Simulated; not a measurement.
# F6FeSn, BLYP: a self-consistent calculation at fixed positions

Program: an electronic-structure code (development build), plane waves with its own PAW datasets. The cell is strained, with displaced atoms. It was generated, and needn't be a real material.

## Input

Lengths are in Å, energies in eV and positions fractional. Keys for the starting density, mixing and convergence are left out.

```yaml
crystal:
  lattice:
    - [5.395326, -0.002142, -0.02259]
    - [-2.699518, 4.647961, 0.030766]
    - [-2.718375, 1.570033, 4.811416]
  atoms:
    - { symbol: F, position: [0.408546, 0.977913, 0.247916] }
    - { symbol: F, position: [0.01456, 0.19652, 0.252738] }
    - { symbol: F, position: [0.801558, 0.588357, 0.252518] }
    - { symbol: F, position: [0.575578, 0.00534, 0.742083] }
    - { symbol: F, position: [0.963145, 0.788859, 0.750902] }
    - { symbol: F, position: [0.199382, 0.413159, 0.75516] }
    - { symbol: Fe, position: [0.470114, 0.507154, 0.452295] }
    - { symbol: Sn, position: [0.990174, 0.982151, 0.97251] }
kpoints:
  mp_grid: { grid: [4, 4, 4], shift: [0.0, 0.0, 0.0] }
magnetization:
  spin_polarized: false
scf:
  occupations: { method: fermi_dirac }
  lower_state_search: "off"
hamiltonian:
  pseudopotentials: { kind: paw }
  xc: blyp
basis:
  ecutwfc: 420
```

## Result

- Free energy: -15390.8969 eV per cell, -1923.8621 eV per atom (its zero depends on the PAW datasets)
- Energy extrapolated to zero smearing: -15390.8050 eV per cell
- Valence electrons: 72
- k-points at the start of the run: 36
- Spin: not polarised

Electrons near each atom are the smooth valence density's integral over a sphere (radii in Å: F 0.96, Fe 1.40, Sn 1.40). The spheres may overlap, only waves up to 11 Å⁻¹ are summed, and the values aren't ionic charges.

| Atom | Electrons |
|---|---|
| F 1 | 6.65 |
| F 2 | 6.60 |
| F 3 | 6.65 |
| F 4 | 6.66 |
| F 5 | 6.70 |
| F 6 | 6.65 |
| Fe 7 | 14.55 |
| Sn 8 | 12.50 |

Long-wave Fourier components of the smooth valence density, as its integral over the cell times exp(-iG·r), in electrons:

| h k l | d, Å | Re | Im |
|---|---|---|---|
| 0 0 1 | 4.793 | -2.65 | -2.19 |
| 1 -1 -1 | 4.454 | 3.32 | -1.61 |
| 1 0 0 | 4.433 | 2.76 | -1.53 |
| 0 1 0 | 4.411 | 2.38 | 2.57 |
| 1 0 -1 | 3.919 | 18.6 | -2.40 |
| 0 1 1 | 3.918 | 16.7 | 5.34 |
| 1 -1 0 | 3.895 | 18.7 | 2.63 |
| 1 -1 -2 | 2.864 | 20.0 | -7.90 |
| 1 0 1 | 2.843 | 20.2 | 6.15 |
| 0 1 -1 | 2.832 | 21.3 | -3.75 |
| 2 -1 -1 | 2.698 | 1.93 | -0.88 |
| 1 -2 -1 | 2.687 | 7.05 | -3.12 |
| 1 1 0 | 2.686 | 2.84 | 2.14 |
| 0 1 2 | 2.455 | -6.42 | -3.92 |

This state isn't known to be the ground state.
